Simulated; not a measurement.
# SnNi3, r2SCAN: a self-consistent calculation at fixed positions

Program: an electronic-structure code (development build), plane waves with its own PAW datasets. The cell is a known structure type with other elements put in, then strained and with its atoms displaced. It was generated, and needn't be a real material.

## Input

Lengths are in Å, energies in eV and positions fractional. Keys for the starting density, mixing and convergence are left out.

```yaml
crystal:
  lattice:
    - [-0.057145, 2.862773, 2.927552]
    - [2.859546, -0.018543, 2.88895]
    - [2.956754, 2.921379, -0.115751]
  atoms:
    - { symbol: Sn, position: [0.48477, 0.569535, 0.484446] }
    - { symbol: Ni, position: [0.288651, 0.269941, 0.222715] }
    - { symbol: Ni, position: [0.76866, 0.737183, 0.77192] }
    - { symbol: Ni, position: [0.049985, 0.988915, 0.004798] }
kpoints:
  mp_grid: { grid: [5, 5, 5], shift: [0.0, 0.0, 0.0] }
magnetization:
  spin_polarized: false
scf:
  occupations: { method: fermi_dirac }
  lower_state_search: "off"
hamiltonian:
  pseudopotentials: { kind: paw }
  xc: r2scan
basis:
  ecutwfc: 500
```

## Result

- Free energy: -23574.4539 eV per cell, -5893.6135 eV per atom (its zero depends on the PAW datasets)
- Energy extrapolated to zero smearing: -23574.3997 eV per cell
- Valence electrons: 68
- k-points at the start of the run: 63
- Spin: not polarised

Electrons near each atom are the smooth valence density's integral over a sphere (radii in Å: Sn 1.40, Ni 1.38). The spheres may overlap, only waves up to 11 Å⁻¹ are summed, and the values aren't ionic charges.

| Atom | Electrons |
|---|---|
| Sn 1 | 12.69 |
| Ni 2 | 17.98 |
| Ni 3 | 17.95 |
| Ni 4 | 17.84 |

Long-wave Fourier components of the smooth valence density, as the integral over the cell of the density times exp(-iG·r), in electrons:

| h k l | d, Å | Re | Im |
|---|---|---|---|
| 0 0 1 | 3.492 | 9.93 | -1.27 |
| 1 0 0 | 3.400 | 2.96 | -5.01 |
| 0 1 0 | 3.343 | 3.29 | 4.84 |
| 1 1 1 | 3.315 | 5.49 | -1.80 |
| 1 1 0 | 2.962 | -5.48 | -0.61 |
| 0 1 1 | 2.933 | -5.97 | -2.00 |
| 1 0 1 | 2.900 | -6.01 | 1.35 |
| 1 0 -1 | 2.141 | 37.6 | -7.36 |
| 0 1 -1 | 2.100 | 36.7 | -2.54 |
| 1 1 2 | 2.076 | 36.8 | -7.63 |
| 1 -1 0 | 2.050 | 35.7 | -4.66 |
| 2 1 1 | 2.046 | 34.1 | -14.4 |
| 1 2 1 | 2.032 | 35.2 | -9.86 |
| 1 1 -1 | 1.823 | -0.63 | 1.22 |

This state isn't known to be the ground state. Spin polarisation was switched off, and a magnetic state may lie much lower.
